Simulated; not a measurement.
# CB2TbNi2, r2SCAN: a self-consistent calculation at fixed positions

Program: an electronic-structure code (development build), plane waves with its own PAW datasets. The cell is a slab in vacuum. It was generated, and needn't be a real material.

## Input

Lengths are in Å, energies in eV and positions fractional. Keys for the starting density, mixing and convergence are left out.

```yaml
crystal:
  lattice:
    - [3.458898, 0.0, 0.0]
    - [-0.003584, -3.550016, 0.0]
    - [0.0, 0.0, 13.533447]
  atoms:
    - { symbol: C, position: [0.071232, 0.060914, 0.057346] }
    - { symbol: B, position: [0.586592, 0.61679, 0.320644] }
    - { symbol: B, position: [0.078793, 0.068108, 0.160814] }
    - { symbol: Tb, position: [0.575031, 0.588858, 0.050863] }
    - { symbol: Ni, position: [0.584295, 0.080596, 0.240194] }
    - { symbol: Ni, position: [0.060539, 0.587941, 0.243471] }
kpoints:
  mp_grid: { grid: [5, 5, 1], shift: [0.0, 0.5, 0.0] }
magnetization:
  spin_polarized: true
scf:
  occupations: { method: fermi_dirac }
hamiltonian:
  pseudopotentials: { kind: paw }
  xc: r2scan
basis:
  ecutwfc: 500
```

## Result

- Free energy: -22211.6303 eV per cell, -3701.9384 eV per atom (its zero depends on the PAW datasets)
- Energy extrapolated to zero smearing: -22211.5904 eV per cell
- Valence electrons: 65
- k-points at the start of the run: 13
- Spin: collinear
- Total spin moment of the cell: about 6.4 μB

Electrons near each atom are the smooth valence density's integral over a sphere (radii in Å: C 1.06, B 1.15, Tb 1.40, Ni 1.38). The spheres may overlap, only waves up to 11 Å⁻¹ are summed, and the values aren't ionic charges. The spin moments are the program's own, from other spheres that don't overlap.

| Atom | Electrons | Spin moment, μB |
|---|---|---|
| C 1 | 4.10 | -0.01 |
| B 2 | 2.65 | 0.07 |
| B 3 | 3.67 | 0.00 |
| Tb 4 | 16.81 | 5.92 |
| Ni 5 | 18.25 | 0.07 |
| Ni 6 | 18.25 | 0.08 |

Long-wave Fourier components of the smooth valence density, as its integral over the cell times exp(-iG·r), in electrons:

| h k l | d, Å | Re | Im |
|---|---|---|---|
| 0 0 1 | 13.533 | 23.2 | -47.7 |
| 0 0 2 | 6.767 | -20.1 | -16.3 |
| 0 0 3 | 4.511 | 5.11 | 16.3 |
| 0 1 0 | 3.550 | -7.38 | 6.67 |
| 1 0 0 | 3.459 | -7.52 | 6.44 |
| 0 1 1 | 3.434 | -3.34 | 6.34 |
| 0 1 -1 | 3.434 | -8.78 | 2.51 |
| 0 0 4 | 3.383 | 30.8 | -9.26 |
| 1 0 1 | 3.351 | -3.68 | 5.35 |
| 1 0 -1 | 3.351 | -10.4 | 2.06 |
| 0 1 2 | 3.144 | -4.69 | 5.37 |
| 0 1 -2 | 3.144 | -8.11 | 1.34 |
| 1 0 2 | 3.080 | -5.52 | 4.67 |
| 1 0 -2 | 3.080 | -9.16 | -1.83 |

This state isn't known to be the ground state. An open f shell has many self-consistent states, and a run often ends in a higher one.
